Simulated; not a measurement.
# YTlS2, PBE: a self-consistent calculation at fixed positions

Program: an electronic-structure code (development build), plane waves with its own PAW datasets. The cell is a known structure type with other elements put in, then strained and with its atoms displaced. It was generated, and needn't be a real material.

## Input

Lengths are in Å, energies in eV and positions fractional. Keys for the starting density, mixing and convergence are left out.

```yaml
crystal:
  lattice:
    - [3.802664, -0.013421, -0.015845]
    - [-1.912955, 3.399064, 0.021449]
    - [-1.934458, 1.166329, 7.255106]
  atoms:
    - { symbol: "Y", position: [0.51012, 0.508342, 0.496595] }
    - { symbol: Tl, position: [0.993686, 0.996817, 0.00234] }
    - { symbol: S, position: [0.242173, 0.774497, 0.68811] }
    - { symbol: S, position: [0.778602, 0.238897, 0.298174] }
kpoints:
  mp_grid: { grid: [6, 5, 3], shift: [0.0, 0.0, 0.0] }
magnetization:
  spin_polarized: false
scf:
  occupations: { method: fermi_dirac }
  lower_state_search: "off"
hamiltonian:
  pseudopotentials: { kind: paw }
  xc: pbe
basis:
  ecutwfc: 420
```

## Result

- Free energy: -17102.6355 eV per cell, -4275.6589 eV per atom (its zero depends on the PAW datasets)
- Energy extrapolated to zero smearing: -17102.6355 eV per cell
- Valence electrons: 36
- k-points at the start of the run: 46
- Spin: not polarised

Electrons near each atom are the smooth valence density's integral over a sphere (radii in Å: Y 1.40, Tl 1.40, S 1.32). The spheres may overlap, only waves up to 11 Å⁻¹ are summed, and the values aren't ionic charges.

| Atom | Electrons |
|---|---|
| Y 1 | 9.03 |
| Tl 2 | 11.19 |
| S 3 | 5.47 |
| S 4 | 5.46 |

Long-wave Fourier components of the smooth valence density, as the integral over the cell of the density times exp(-iG·r), in electrons:

| h k l | d, Å | Re | Im |
|---|---|---|---|
| 0 0 1 | 7.242 | -1.54 | -0.52 |
| 0 0 2 | 3.621 | 9.19 | -0.43 |
| 0 1 0 | 3.348 | 2.57 | 0.43 |
| 1 -1 -1 | 3.294 | 2.58 | 0.40 |
| 1 0 0 | 3.268 | 2.55 | 0.61 |
| 0 1 1 | 3.245 | 7.26 | -0.15 |
| 1 -1 0 | 3.171 | 7.17 | 0.21 |
| 1 0 -1 | 3.167 | 7.17 | 0.54 |
| 0 1 -1 | 2.867 | 16.0 | -0.53 |
| 1 -1 -2 | 2.851 | 15.9 | -0.44 |
| 1 0 1 | 2.821 | 15.6 | -0.13 |
| 0 1 2 | 2.684 | 3.91 | 0.10 |
| 1 0 -2 | 2.636 | 3.74 | 0.53 |
| 1 -1 1 | 2.628 | 3.73 | 0.03 |

This state isn't known to be the ground state.
